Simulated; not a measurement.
# PrSb, r2SCAN: a self-consistent calculation at fixed positions

Program: an electronic-structure code (development build), plane waves with its own PAW datasets. The cell is a known structure type with other elements put in, at an estimated volume. It was generated, and needn't be a real material.

## Input

Lengths are in Å, energies in eV and positions fractional. Keys for the starting density, mixing and convergence are left out.

```yaml
crystal:
  lattice:
    - [0.0, 3.146579, 3.146579]
    - [3.146579, 0.0, 3.146579]
    - [3.146579, 3.146579, 0.0]
  atoms:
    - { symbol: Pr, position: [0.0, 0.0, 0.0] }
    - { symbol: Sb, position: [0.5, 0.5, 0.5] }
kpoints:
  mp_grid: { grid: [5, 5, 5], shift: [0.0, 0.0, 0.0] }
magnetization:
  spin_polarized: false
scf:
  occupations: { method: gaussian, width: 0.01 }
  lower_state_search: standard
hamiltonian:
  pseudopotentials: { kind: paw }
  xc: r2scan
basis:
  ecutwfc: 500
```

## Result

- Free energy: -13448.9581 eV per cell, -6724.4790 eV per atom (its zero depends on the PAW datasets)
- Energy extrapolated to zero smearing: -13448.9579 eV per cell
- Valence electrons: 28
- k-points at the start of the run: 10
- Spin: not polarised

Electrons near each atom are the smooth valence density's integral over a sphere (radii in Å: Pr 1.40, Sb 1.40). The spheres may overlap, only waves up to 11 Å⁻¹ are summed, and the values aren't ionic charges.

| Atom | Electrons |
|---|---|
| Pr 1 | 10.38 |
| Sb 2 | 13.33 |

Long-wave Fourier components of the smooth valence density, as its integral over the cell times exp(-iG·r), in electrons:

| h k l | d, Å | Re | Im |
|---|---|---|---|
| 0 0 1 | 3.633 | -3.32 | 0.00 |
| 0 1 0 | 3.633 | -3.32 | 0.00 |
| 1 0 0 | 3.633 | -3.32 | 0.00 |
| 1 1 1 | 3.633 | -3.32 | 0.00 |
| 0 1 1 | 3.147 | 15.2 | 0.00 |
| 1 0 1 | 3.147 | 15.2 | 0.00 |
| 1 1 0 | 3.147 | 15.2 | 0.00 |
| 0 1 -1 | 2.225 | 9.82 | 0.00 |
| 1 0 -1 | 2.225 | 9.82 | 0.00 |
| 1 1 2 | 2.225 | 9.82 | 0.00 |
| 1 2 1 | 2.225 | 9.82 | 0.00 |
| 1 -1 0 | 2.225 | 9.82 | 0.00 |
| 2 1 1 | 2.225 | 9.82 | 0.00 |
| 0 1 2 | 1.897 | -3.34 | 0.00 |

This state isn't known to be the ground state.
